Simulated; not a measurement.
# W3Al6, a composed functional: a self-consistent calculation at fixed positions

Program: an electronic-structure code (development build), plane waves with its own PAW datasets. The cell is a slab in vacuum. It was generated, and needn't be a real material.

## Input

Lengths are in Å, energies in eV and positions fractional. Keys for the starting density, mixing and convergence are left out.

```yaml
crystal:
  lattice:
    - [4.785372, 0.0, 0.0]
    - [-2.3618, 7.975931, 0.0]
    - [0.0, 0.0, 19.69323358]
  atoms:
    - { symbol: W, position: [0.453421, 0.170101, 0.43767393] }
    - { symbol: W, position: [0.135415, 0.107148, 0.56837967] }
    - { symbol: W, position: [0.72167, 0.725236, 0.54204231] }
    - { symbol: Al, position: [0.025165, 0.307831, 0.48082934] }
    - { symbol: Al, position: [0.614143, 0.013797, 0.52405036] }
    - { symbol: Al, position: [0.634563, 0.538776, 0.43162033] }
    - { symbol: Al, position: [0.59082, 0.382556, 0.53810207] }
    - { symbol: Al, position: [0.083245, 0.912981, 0.45315322] }
    - { symbol: Al, position: [0.162834, 0.616432, 0.48857538] }
kpoints:
  mp_grid: { grid: [4, 3, 1], shift: [0.5, 0.0, 0.0] }
magnetization:
  spin_polarized: false
scf:
  occupations: { method: cold, width: 0.149 }
  lower_state_search: "off"
hamiltonian:
  pseudopotentials: { kind: paw }
  xc: { exchange: { rpbe: 0.36, b88: 0.64 }, correlation: vwn5 }
efield:
  axis: 3
  dipole_correction: true
basis:
  ecutwfc: 420
```

## Result

- Free energy: -34809.6275 eV per cell, -3867.7364 eV per atom (its zero depends on the PAW datasets)
- Energy extrapolated to zero smearing: -34809.6237 eV per cell
- Valence electrons: 60
- k-points at the start of the run: 6
- Spin: not polarised

Electrons near each atom are the smooth valence density's integral over a sphere (radii in Å: W 1.40, Al 1.40). The spheres may overlap, only waves up to 11 Å⁻¹ are summed, and the values aren't ionic charges.

| Atom | Electrons |
|---|---|
| W 1 | 12.53 |
| W 2 | 12.32 |
| W 3 | 12.33 |
| Al 4 | 2.36 |
| Al 5 | 2.50 |
| Al 6 | 2.11 |
| Al 7 | 2.29 |
| Al 8 | 2.33 |
| Al 9 | 2.20 |

Long-wave Fourier components of the smooth valence density, as its integral over the cell times exp(-iG·r), in electrons:

| h k l | d, Å | Re | Im |
|---|---|---|---|
| 0 0 1 | 19.693 | -55.3 | 2.60 |
| 0 0 2 | 9.847 | 43.0 | -4.87 |
| 0 1 0 | 7.976 | 11.7 | -7.12 |
| 0 1 1 | 7.393 | -13.8 | 7.71 |
| 0 1 -1 | 7.393 | -7.13 | 4.21 |
| 0 0 3 | 6.564 | -26.5 | 6.48 |
| 0 1 2 | 6.198 | 13.4 | -5.71 |
| 0 1 -2 | 6.198 | 0.91 | 0.01 |
| 0 1 3 | 5.069 | -11.1 | 1.80 |
| 0 1 -3 | 5.069 | 5.79 | -4.17 |
| 0 0 4 | 4.923 | 10.2 | -7.21 |
| 1 0 0 | 4.588 | -4.87 | 0.08 |
| 1 -1 0 | 4.579 | 17.8 | -12.6 |
| 1 0 1 | 4.469 | 3.69 | 4.74 |

This state isn't known to be the ground state.
